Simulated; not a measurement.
# LuSb2O4Br, a composed functional: a self-consistent calculation at fixed positions

Program: an electronic-structure code (development build), plane waves with its own PAW datasets. The cell is disordered. It was generated, and needn't be a real material.

## Input

Lengths are in Å, energies in eV and positions fractional. Keys for the starting density, mixing and convergence are left out.

```yaml
crystal:
  lattice:
    - [4.613937, -0.361476, -0.290097]
    - [0.163531, 6.004078, 0.386429]
    - [-0.52463, -0.642773, 4.963679]
  atoms:
    - { symbol: Lu, position: [0.992696, 0.614811, 0.315674] }
    - { symbol: Sb, position: [0.993904, 0.045955, 0.741707] }
    - { symbol: Sb, position: [0.407475, 0.43883, 0.891646] }
    - { symbol: O, position: [0.871612, 0.055999, 0.254068] }
    - { symbol: O, position: [0.50041, 0.054358, 0.775537] }
    - { symbol: O, position: [0.546247, 0.835194, 0.039324] }
    - { symbol: O, position: [0.548409, 0.717992, 0.60021] }
    - { symbol: Br, position: [0.498131, 0.24979, 0.389884] }
kpoints:
  mp_grid: { grid: [4, 3, 4], shift: [0.5, 0.0, 0.5] }
magnetization:
  spin_polarized: false
scf:
  occupations: { method: fermi_dirac }
  lower_state_search: "off"
hamiltonian:
  pseudopotentials: { kind: paw }
  xc: { exchange: r2scan, correlation: pbe }
basis:
  ecutwfc: 500
```

## Result

- Free energy: -32794.3347 eV per cell, -4099.2918 eV per atom (its zero depends on the PAW datasets)
- Energy extrapolated to zero smearing: -32794.2561 eV per cell
- Valence electrons: 86
- k-points at the start of the run: 24
- Spin: not polarised

Electrons near each atom are the smooth valence density's integral over a sphere (radii in Å: Lu 1.40, Sb 1.40, O 0.95, Br 1.40). The spheres may overlap, only waves up to 11 Å⁻¹ are summed, and the values aren't ionic charges.

| Atom | Electrons |
|---|---|
| Lu 1 | 22.48 |
| Sb 2 | 12.77 |
| Sb 3 | 12.97 |
| O 4 | 5.46 |
| O 5 | 5.51 |
| O 6 | 5.36 |
| O 7 | 5.46 |
| Br 8 | 6.18 |

Long-wave Fourier components of the smooth valence density, as its integral over the cell times exp(-iG·r), in electrons:

| h k l | d, Å | Re | Im |
|---|---|---|---|
| 0 1 0 | 5.992 | -3.91 | 7.23 |
| 0 0 1 | 4.957 | -2.12 | -1.45 |
| 1 0 0 | 4.571 | 5.69 | 2.01 |
| 0 1 -1 | 3.971 | -11.1 | -20.9 |
| 1 -1 0 | 3.756 | 4.90 | 0.32 |
| 0 1 1 | 3.683 | 14.0 | 10.3 |
| 1 0 -1 | 3.665 | -20.2 | 15.3 |
| 1 1 0 | 3.524 | -3.47 | 16.3 |
| 1 1 -1 | 3.131 | -6.43 | -16.6 |
| 1 -1 -1 | 3.121 | 20.5 | -12.1 |
| 1 0 1 | 3.121 | -6.10 | -22.9 |
| 0 2 0 | 2.996 | 13.5 | -19.0 |
| 1 -1 1 | 2.880 | -4.47 | 28.4 |
| 1 1 1 | 2.668 | 15.4 | 15.2 |

This state isn't known to be the ground state.
